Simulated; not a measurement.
# SrV, PBE: a self-consistent calculation at fixed positions

Program: an electronic-structure code (development build), plane waves with its own PAW datasets. The cell is a known structure type with other elements put in, at an estimated volume. It was generated, and needn't be a real material.

## Input

Lengths are in Å, energies in eV and positions fractional. Keys for the starting density, mixing and convergence are left out.

```yaml
crystal:
  lattice:
    - [3.607495, 0.0, 0.0]
    - [0.0, 3.607495, 0.0]
    - [0.0, 0.0, 3.607495]
  atoms:
    - { symbol: Sr, position: [0.0, 0.0, 0.0] }
    - { symbol: V, position: [0.5, 0.5, 0.5] }
kpoints:
  mp_grid: { grid: [5, 5, 5], shift: [0.5, 0.5, 0.5] }
magnetization:
  spin_polarized: false
scf:
  occupations: { method: fermi_dirac, width: 0.0174 }
  lower_state_search: "off"
hamiltonian:
  pseudopotentials: { kind: paw }
  xc: pbe
basis:
  ecutwfc: 420
```

## Result

- Free energy: -6453.4064 eV per cell, -3226.7032 eV per atom (its zero depends on the PAW datasets)
- Energy extrapolated to zero smearing: -6453.4017 eV per cell
- Valence electrons: 23
- k-points at the start of the run: 10
- Spin: not polarised

Electrons near each atom are the smooth valence density's integral over a sphere (radii in Å: Sr 1.40, V 1.40). The spheres may overlap, only waves up to 11 Å⁻¹ are summed, and the values aren't ionic charges.

| Atom | Electrons |
|---|---|
| Sr 1 | 8.29 |
| V 2 | 11.84 |

Long-wave Fourier components of the smooth valence density, as its integral over the cell times exp(-iG·r), in electrons:

| h k l | d, Å | Re | Im |
|---|---|---|---|
| 0 0 1 | 3.607 | -3.71 | 0.00 |
| 0 1 0 | 3.607 | -3.71 | 0.00 |
| 1 0 0 | 3.607 | -3.71 | 0.00 |
| 0 1 1 | 2.551 | 11.0 | 0.00 |
| 0 1 -1 | 2.551 | 11.0 | 0.00 |
| 1 0 1 | 2.551 | 11.0 | 0.00 |
| 1 0 -1 | 2.551 | 11.0 | 0.00 |
| 1 1 0 | 2.551 | 11.0 | 0.00 |
| 1 -1 0 | 2.551 | 11.0 | 0.00 |
| 1 1 1 | 2.083 | -3.37 | 0.00 |
| 1 1 -1 | 2.083 | -3.37 | 0.00 |
| 1 -1 1 | 2.083 | -3.37 | 0.00 |
| 1 -1 -1 | 2.083 | -3.37 | 0.00 |
| 0 0 2 | 1.804 | 6.88 | 0.00 |

This state isn't known to be the ground state.
